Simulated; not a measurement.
# Cs2FeF6Na, PBE: a self-consistent calculation at fixed positions

Program: an electronic-structure code (development build), plane waves with its own PAW datasets. The cell is disordered. It was generated, and needn't be a real material.

## Input

Lengths are in Å, energies in eV and positions fractional. Keys for the starting density, mixing and convergence are left out.

```yaml
crystal:
  lattice:
    - [4.966547, 0.252345, 0.506342]
    - [-0.30912, 6.661097, -0.443738]
    - [-0.511549, 0.180431, 5.552393]
  atoms:
    - { symbol: Cs, position: [0.263352, 0.618098, 0.011096] }
    - { symbol: Cs, position: [0.994158, 0.124383, 0.306171] }
    - { symbol: Fe, position: [0.756944, 0.350462, 0.78899] }
    - { symbol: F, position: [0.524981, 0.115884, 0.939278] }
    - { symbol: F, position: [0.253872, 0.235319, 0.781859] }
    - { symbol: F, position: [0.481419, 0.107751, 0.624499] }
    - { symbol: F, position: [0.303249, 0.696891, 0.520659] }
    - { symbol: F, position: [0.768507, 0.880301, 0.878465] }
    - { symbol: F, position: [0.224748, 0.457796, 0.542279] }
    - { symbol: Na, position: [0.757997, 0.651139, 0.44629] }
kpoints:
  mp_grid: { grid: [4, 3, 3], shift: [0.5, 0.0, 0.5] }
magnetization:
  spin_polarized: false
scf:
  occupations: { method: fermi_dirac }
  lower_state_search: "off"
hamiltonian:
  pseudopotentials: { kind: paw }
  xc: pbe
basis:
  ecutwfc: 420
```

## Result

- Free energy: -22146.4138 eV per cell, -2214.6414 eV per atom (its zero depends on the PAW datasets)
- Energy extrapolated to zero smearing: -22146.1441 eV per cell
- Valence electrons: 85
- k-points at the start of the run: 18
- Spin: not polarised

Electrons near each atom are the smooth valence density's integral over a sphere (radii in Å: Cs 1.40, Fe 1.40, F 0.96, Na 1.40). The spheres may overlap, only waves up to 11 Å⁻¹ are summed, and the values aren't ionic charges.

| Atom | Electrons |
|---|---|
| Cs 1 | 6.71 |
| Cs 2 | 6.71 |
| Fe 3 | 14.98 |
| F 4 | 6.62 |
| F 5 | 6.62 |
| F 6 | 6.64 |
| F 7 | 6.66 |
| F 8 | 6.59 |
| F 9 | 6.63 |
| Na 10 | 8.19 |

Long-wave Fourier components of the smooth valence density, as the integral over the cell of the density times exp(-iG·r), in electrons:

| h k l | d, Å | Re | Im |
|---|---|---|---|
| 0 1 0 | 6.680 | -6.31 | -11.5 |
| 0 0 1 | 5.576 | -5.22 | 25.6 |
| 1 0 0 | 4.998 | -7.00 | 3.79 |
| 0 1 -1 | 4.344 | -6.80 | -4.86 |
| 0 1 1 | 4.220 | 25.5 | -9.29 |
| 1 -1 0 | 4.006 | -7.55 | 1.08 |
| 1 1 0 | 3.998 | -4.27 | 6.06 |
| 1 0 1 | 3.743 | -7.75 | -1.57 |
| 1 0 -1 | 3.701 | 4.36 | 17.4 |
| 0 2 0 | 3.340 | -8.54 | -9.39 |
| 1 -1 1 | 3.296 | 3.90 | -11.9 |
| 1 1 -1 | 3.263 | 6.29 | 9.25 |
| 1 1 1 | 3.236 | -1.37 | 1.04 |
| 1 -1 -1 | 3.213 | -11.2 | 7.60 |

This state isn't known to be the ground state. Spin polarisation was switched off, and a magnetic state may lie much lower.
